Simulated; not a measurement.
# S5P2Hg2, PBE: a self-consistent calculation at fixed positions

Program: an electronic-structure code (development build), plane waves with its own PAW datasets. The cell is a crystal's, with a point defect. It was generated, and needn't be a real material.

## Input

Lengths are in Å, energies in eV and positions fractional. Keys for the starting density, mixing and convergence are left out.

```yaml
crystal:
  lattice:
    - [6.213001, 0.025573, 0.079064]
    - [-3.008814, 5.426294, -0.027989]
    - [-1.839933, -1.941812, 6.665952]
  atoms:
    - { symbol: S, position: [0.006202, 0.31078, 0.172038] }
    - { symbol: S, position: [0.92162, 0.719991, 0.791049] }
    - { symbol: S, position: [0.72679, 0.741559, 0.270222] }
    - { symbol: S, position: [0.517709, 0.135544, 0.244405] }
    - { symbol: S, position: [0.51147, 0.891804, 0.710555] }
    - { symbol: P, position: [0.483038, 0.463409, 0.342248] }
    - { symbol: P, position: [0.517805, 0.583005, 0.682987] }
    - { symbol: Hg, position: [0.864127, 0.221916, 0.64134] }
    - { symbol: Hg, position: [0.096279, 0.736508, 0.322109] }
kpoints:
  mp_grid: { grid: [4, 4, 3], shift: [0.5, 0.0, 0.0] }
magnetization:
  spin_polarized: false
scf:
  occupations: { method: fermi_dirac }
  lower_state_search: "off"
hamiltonian:
  pseudopotentials: { kind: paw }
  xc: pbe
basis:
  ecutwfc: 420
```

## Result

- Free energy: -33647.1348 eV per cell, -3738.5705 eV per atom (its zero depends on the PAW datasets)
- Energy extrapolated to zero smearing: -33647.1291 eV per cell
- Valence electrons: 80
- k-points at the start of the run: 24
- Spin: not polarised

Electrons near each atom are the smooth valence density's integral over a sphere (radii in Å: S 1.32, P 1.39, Hg 1.40). The spheres may overlap, only waves up to 11 Å⁻¹ are summed, and the values aren't ionic charges.

| Atom | Electrons |
|---|---|
| S 1 | 5.11 |
| S 2 | 5.25 |
| S 3 | 5.73 |
| S 4 | 5.20 |
| S 5 | 5.59 |
| P 6 | 5.00 |
| P 7 | 5.03 |
| Hg 8 | 18.45 |
| Hg 9 | 18.66 |

Long-wave Fourier components of the smooth valence density, as its integral over the cell times exp(-iG·r), in electrons:

| h k l | d, Å | Re | Im |
|---|---|---|---|
| 0 0 1 | 6.692 | -20.9 | -6.66 |
| 1 -1 0 | 5.327 | -17.0 | 1.49 |
| 0 1 0 | 5.227 | -1.13 | 5.35 |
| 1 0 0 | 5.109 | 16.9 | 10.3 |
| 1 0 -1 | 4.976 | 10.9 | -0.52 |
| 0 1 -1 | 4.814 | -15.7 | -4.20 |
| 1 -1 -1 | 4.340 | 27.2 | -2.72 |
| 1 -1 1 | 4.015 | -11.4 | -2.64 |
| 0 1 1 | 3.659 | 14.5 | 4.82 |
| 1 0 1 | 3.516 | -19.7 | -6.28 |
| 1 0 -2 | 3.388 | -19.4 | -2.19 |
| 0 0 2 | 3.346 | -26.2 | -4.12 |
| 0 1 -2 | 3.256 | 25.1 | -5.00 |
| 1 1 -1 | 3.149 | -27.2 | -4.92 |

This state isn't known to be the ground state.
